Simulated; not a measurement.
# KCd4Cu3, PBE: a self-consistent calculation at fixed positions

Program: an electronic-structure code (development build), plane waves with its own PAW datasets. The cell is a known structure type with other elements put in, then strained and with its atoms displaced. It was generated, and needn't be a real material.

## Input

Lengths are in Å, energies in eV and positions fractional. Keys for the starting density, mixing and convergence are left out.

```yaml
crystal:
  lattice:
    - [4.217007, 0.00194, -0.019506]
    - [-2.106823, 3.630949, 0.042459]
    - [-2.160787, 1.311979, 11.492119]
  atoms:
    - { symbol: K, position: [0.493756, 0.458528, 0.489773] }
    - { symbol: Cd, position: [0.124166, 0.967113, 0.243562] }
    - { symbol: Cd, position: [0.948389, 0.111351, 0.755193] }
    - { symbol: Cd, position: [0.277487, 0.650613, 0.898689] }
    - { symbol: Cd, position: [0.696566, 0.30975, 0.101875] }
    - { symbol: Cu, position: [0.16366, 0.693541, 0.68546] }
    - { symbol: Cu, position: [0.752758, 0.258793, 0.296328] }
    - { symbol: Cu, position: [0.038319, 0.05327, 0.991705] }
kpoints:
  mp_grid: { grid: [5, 5, 2], shift: [0.5, 0.0, 0.0] }
magnetization:
  spin_polarized: false
scf:
  occupations: { method: fermi_dirac }
  lower_state_search: "off"
hamiltonian:
  pseudopotentials: { kind: paw }
  xc: pbe
basis:
  ecutwfc: 420
```

## Result

- Free energy: -54427.0273 eV per cell, -6803.3784 eV per atom (its zero depends on the PAW datasets)
- Energy extrapolated to zero smearing: -54426.9784 eV per cell
- Valence electrons: 146
- k-points at the start of the run: 26
- Spin: not polarised

Electrons near each atom are the smooth valence density's integral over a sphere (radii in Å: K 1.40, Cd 1.40, Cu 1.40). The spheres may overlap, only waves up to 11 Å⁻¹ are summed, and the values aren't ionic charges.

| Atom | Electrons |
|---|---|
| K 1 | 7.86 |
| Cd 2 | 18.95 |
| Cd 3 | 19.00 |
| Cd 4 | 18.95 |
| Cd 5 | 18.98 |
| Cu 6 | 18.73 |
| Cu 7 | 18.83 |
| Cu 8 | 18.64 |

Long-wave Fourier components of the smooth valence density, as its integral over the cell times exp(-iG·r), in electrons:

| h k l | d, Å | Re | Im |
|---|---|---|---|
| 0 0 1 | 11.470 | 29.9 | -0.35 |
| 0 0 2 | 5.735 | -27.1 | -0.62 |
| 0 0 3 | 3.823 | 23.4 | 6.10 |
| 1 -1 -1 | 3.631 | 39.2 | 3.38 |
| 1 0 0 | 3.628 | 35.1 | -8.15 |
| 0 1 0 | 3.605 | 14.6 | -16.0 |
| 1 0 -1 | 3.568 | -16.8 | -16.8 |
| 0 1 1 | 3.566 | -18.7 | -14.7 |
| 1 -1 0 | 3.554 | -15.5 | -2.06 |
| 1 -1 -2 | 3.377 | 44.5 | -2.75 |
| 1 0 1 | 3.360 | 40.8 | 9.55 |
| 0 1 -1 | 3.324 | 42.1 | 1.51 |
| 0 1 2 | 3.236 | -18.7 | 3.13 |
| 1 0 -2 | 3.222 | -29.4 | 0.12 |

This state isn't known to be the ground state.
